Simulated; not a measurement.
# Bi2K2F12, PBEsol: a self-consistent calculation at fixed positions

Program: an electronic-structure code (development build), plane waves with its own PAW datasets. The cell is a known structure type with other elements put in, at an estimated volume, with no exact symmetry. It was generated, and needn't be a real material.

## Input

Lengths are in Å, energies in eV and positions fractional. Keys for the starting density, mixing and convergence are left out.

```yaml
crystal:
  lattice:
    - [5.26159758, 0.09445876, -0.00473384]
    - [0.09445876, 5.37068103, 0.01791297]
    - [-0.00908253, 0.03437238, 10.25774185]
  atoms:
    - { symbol: Bi, position: [0.018085, 0.008295, 0.263505] }
    - { symbol: Bi, position: [0.989541, 0.970871, 0.756434] }
    - { symbol: K, position: [0.504752, 0.568395, 0.984968] }
    - { symbol: K, position: [0.472896, 0.503944, 0.491152] }
    - { symbol: F, position: [0.248579, 0.686566, 0.248355] }
    - { symbol: F, position: [0.731062, 0.719112, 0.763547] }
    - { symbol: F, position: [0.743344, 0.317891, 0.257532] }
    - { symbol: F, position: [0.319582, 0.269599, 0.736868] }
    - { symbol: F, position: [0.320679, 0.154346, 0.083285] }
    - { symbol: F, position: [0.123034, 0.703513, 0.91031] }
    - { symbol: F, position: [0.755879, 0.847779, 0.098116] }
    - { symbol: F, position: [0.863067, 0.266101, 0.911823] }
    - { symbol: F, position: [0.727347, 0.120368, 0.607791] }
    - { symbol: F, position: [0.900031, 0.729342, 0.362762] }
    - { symbol: F, position: [0.265642, 0.88808, 0.602447] }
    - { symbol: F, position: [0.094595, 0.307099, 0.377819] }
kpoints:
  mp_grid: { grid: [4, 4, 2], shift: [0.5, 0.0, 0.5] }
magnetization:
  spin_polarized: false
scf:
  occupations: { method: fermi_dirac }
  lower_state_search: "off"
hamiltonian:
  pseudopotentials: { kind: paw }
  xc: pbesol
basis:
  ecutwfc: 420
```

## Result

- Free energy: -37116.5240 eV per cell, -2319.7827 eV per atom (its zero depends on the PAW datasets)
- Energy extrapolated to zero smearing: -37116.4500 eV per cell
- Valence electrons: 132
- k-points at the start of the run: 16
- Spin: not polarised

Electrons near each atom are the smooth valence density's integral over a sphere (radii in Å: Bi 1.40, K 1.40, F 0.96). The spheres may overlap, only waves up to 11 Å⁻¹ are summed, and the values aren't ionic charges.

| Atom | Electrons |
|---|---|
| Bi 1 | 12.84 |
| Bi 2 | 12.66 |
| K 3 | 7.93 |
| K 4 | 7.82 |
| F 5 | 6.62 |
| F 6 | 6.68 |
| F 7 | 6.59 |
| F 8 | 6.52 |
| F 9 | 6.49 |
| F 10 | 6.60 |
| F 11 | 6.56 |
| F 12 | 6.54 |
| F 13 | 6.60 |
| F 14 | 6.70 |
| F 15 | 6.60 |
| F 16 | 6.64 |

Long-wave Fourier components of the smooth valence density, as its integral over the cell times exp(-iG·r), in electrons:

| h k l | d, Å | Re | Im |
|---|---|---|---|
| 0 0 1 | 10.258 | 2.24 | -1.35 |
| 0 1 0 | 5.368 | 13.3 | 4.35 |
| 1 0 0 | 5.259 | 20.2 | 0.18 |
| 0 0 2 | 5.129 | -20.6 | 5.49 |
| 0 1 1 | 4.769 | -2.33 | 9.55 |
| 0 1 -1 | 4.743 | -0.01 | -1.63 |
| 1 0 -1 | 4.684 | 0.49 | 9.08 |
| 1 0 1 | 4.676 | -2.73 | -3.11 |
| 1 1 0 | 3.825 | 24.3 | 5.00 |
| 0 1 2 | 3.721 | -20.6 | -20.2 |
| 0 1 -2 | 3.696 | -16.7 | 19.0 |
| 1 -1 0 | 3.692 | 23.6 | -2.11 |
| 1 0 -2 | 3.675 | -23.1 | -23.7 |
| 1 0 2 | 3.668 | -26.6 | 18.9 |

This state isn't known to be the ground state.
